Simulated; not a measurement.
# Rh2Pb8Co2, a composed functional: a self-consistent calculation at fixed positions

Program: an electronic-structure code (development build), plane waves with its own PAW datasets. The cell is a known structure type with other elements put in, at an estimated volume. It was generated, and needn't be a real material.

## Input

Lengths are in Å, energies in eV and positions fractional. Keys for the starting density, mixing and convergence are left out.

```yaml
crystal:
  lattice:
    - [8.859544, 0.0, 0.0]
    - [0.0, 4.696099, 0.0]
    - [0.0, 0.0, 8.079546]
  atoms:
    - { symbol: Rh, position: [0.25, 0.0, 0.388] }
    - { symbol: Rh, position: [0.75, 0.0, 0.612] }
    - { symbol: Pb, position: [0.0, 0.0, 0.0] }
    - { symbol: Pb, position: [0.5, 0.0, 0.0] }
    - { symbol: Pb, position: [0.25, 0.5, 0.022] }
    - { symbol: Pb, position: [0.75, 0.5, 0.978] }
    - { symbol: Co, position: [0.25, 0.0, 0.813] }
    - { symbol: Co, position: [0.75, 0.0, 0.187] }
    - { symbol: Pb, position: [0.061, 0.5, 0.708] }
    - { symbol: Pb, position: [0.439, 0.5, 0.708] }
    - { symbol: Pb, position: [0.561, 0.5, 0.292] }
    - { symbol: Pb, position: [0.939, 0.5, 0.292] }
kpoints:
  mp_grid: { grid: [2, 4, 3], shift: [0.0, 0.0, 0.5] }
magnetization:
  spin_polarized: false
scf:
  occupations: { method: gaussian, width: 0.1973 }
  lower_state_search: "off"
hamiltonian:
  pseudopotentials: { kind: paw }
  xc: { exchange: pbe, correlation: vwn5 }
basis:
  ecutwfc: 420
```

## Result

- Free energy: -119245.1280 eV per cell, -9937.0940 eV per atom (its zero depends on the PAW datasets)
- Energy extrapolated to zero smearing: -119244.9586 eV per cell
- Valence electrons: 180
- k-points at the start of the run: 12
- Spin: not polarised

Electrons near each atom are the smooth valence density's integral over a sphere (radii in Å: Rh 1.40, Pb 1.40, Co 1.39). The spheres may overlap, only waves up to 11 Å⁻¹ are summed, and the values aren't ionic charges.

| Atom | Electrons |
|---|---|
| Rh 1 | 15.77 |
| Rh 2 | 15.77 |
| Pb 3 | 12.13 |
| Pb 4 | 12.13 |
| Pb 5 | 12.12 |
| Pb 6 | 12.12 |
| Co 7 | 16.46 |
| Co 8 | 16.46 |
| Pb 9 | 11.99 |
| Pb 10 | 11.99 |
| Pb 11 | 11.99 |
| Pb 12 | 11.99 |

Long-wave Fourier components of the smooth valence density, as its integral over the cell times exp(-iG·r), in electrons:

| h k l | d, Å | Re | Im |
|---|---|---|---|
| 0 0 1 | 8.079 | 25.3 | 0.00 |
| 1 0 1 | 5.970 | 23.0 | 0.00 |
| 1 0 -1 | 5.970 | -23.0 | 0.00 |
| 0 1 0 | 4.696 | 15.9 | 0.00 |
| 2 0 0 | 4.430 | -27.5 | 0.00 |
| 0 1 1 | 4.060 | 1.27 | 0.00 |
| 0 1 -1 | 4.060 | 1.27 | 0.00 |
| 0 0 2 | 4.040 | -11.3 | 0.00 |
| 2 0 1 | 3.884 | 1.69 | 0.00 |
| 2 0 -1 | 3.884 | 1.69 | 0.00 |
| 1 1 1 | 3.691 | -0.96 | 0.00 |
| 1 1 -1 | 3.691 | 0.96 | 0.00 |
| 1 -1 1 | 3.691 | -0.96 | 0.00 |
| 1 -1 -1 | 3.691 | 0.96 | 0.00 |

This state isn't known to be the ground state.
